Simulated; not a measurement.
# ReGaF4, HSE06: a self-consistent calculation at fixed positions

Program: an electronic-structure code (development build), plane waves with its own PAW datasets. The cell is a known structure type with other elements put in, at an estimated volume. It was generated, and needn't be a real material.

## Input

Lengths are in Å, energies in eV and positions fractional. Keys for the starting density, mixing and convergence are left out.

```yaml
crystal:
  lattice:
    - [3.44566964, 0.0, 0.0]
    - [0.0, 3.44566964, 0.0]
    - [0.0, 0.0, 6.06613173]
  atoms:
    - { symbol: Re, position: [0.0, 0.0, 0.0], spin: 2.0 }
    - { symbol: Ga, position: [0.5, 0.5, 0.5] }
    - { symbol: F, position: [0.5, 0.0, 0.5] }
    - { symbol: F, position: [0.0, 0.5, 0.5] }
    - { symbol: F, position: [0.5, 0.5, 0.21] }
    - { symbol: F, position: [0.5, 0.5, 0.79] }
kpoints:
  mp_grid: { grid: [3, 3, 2], shift: [0, 0, 0] }
magnetization:
  spin_polarized: true
scf:
  occupations: { method: fermi_dirac, width: 0.0468 }
hamiltonian:
  pseudopotentials: { kind: paw }
  xc: hse06
basis:
  ecutwfc: 420
```

## Result

The hybrid ran on the mesh above. Its free energy and density were then corrected to a 5×5×3 mesh, by adding the change that a PBE run showed between the two meshes.

- Free energy: -17879.8832 eV per cell, -2979.9805 eV per atom (its zero depends on the PAW datasets)
- Valence electrons: 56
- Spin: collinear
- Total spin moment of the cell: about 5.6 μB

Electrons near each atom are the smooth valence density's integral over a sphere (radii in Å: Re 1.40, Ga 1.40, F 0.96). The spheres may overlap, only waves up to 11 Å⁻¹ are summed, and the values aren't ionic charges. The spin moments are the program's own, from other spheres that don't overlap.

| Atom | Electrons | Spin moment, μB |
|---|---|---|
| Re 1 | 12.91 | 4.16 |
| Ga 2 | 15.83 | 0.00 |
| F 3 | 6.98 | 0.01 |
| F 4 | 6.98 | 0.01 |
| F 5 | 6.82 | 0.14 |
| F 6 | 6.82 | 0.14 |

Long-wave Fourier components of the smooth valence density, as its integral over the cell times exp(-iG·r), in electrons:

| h k l | d, Å | Re | Im |
|---|---|---|---|
| 0 0 1 | 6.066 | -8.80 | 0.00 |
| 0 1 0 | 3.446 | -12.0 | 0.00 |
| 1 0 0 | 3.446 | -12.0 | 0.00 |
| 0 0 2 | 3.033 | 18.7 | 0.00 |
| 0 1 1 | 2.996 | 14.4 | 0.00 |
| 0 1 -1 | 2.996 | 14.4 | 0.00 |
| 1 0 1 | 2.996 | 14.4 | 0.00 |
| 1 0 -1 | 2.996 | 14.4 | 0.00 |
| 1 1 0 | 2.437 | 14.4 | 0.00 |
| 1 -1 0 | 2.437 | 14.4 | 0.00 |
| 0 1 2 | 2.277 | 6.20 | 0.00 |
| 0 1 -2 | 2.277 | 6.20 | 0.00 |
| 1 0 2 | 2.277 | 6.20 | 0.00 |
| 1 0 -2 | 2.277 | 6.20 | 0.00 |

This state isn't known to be the ground state.
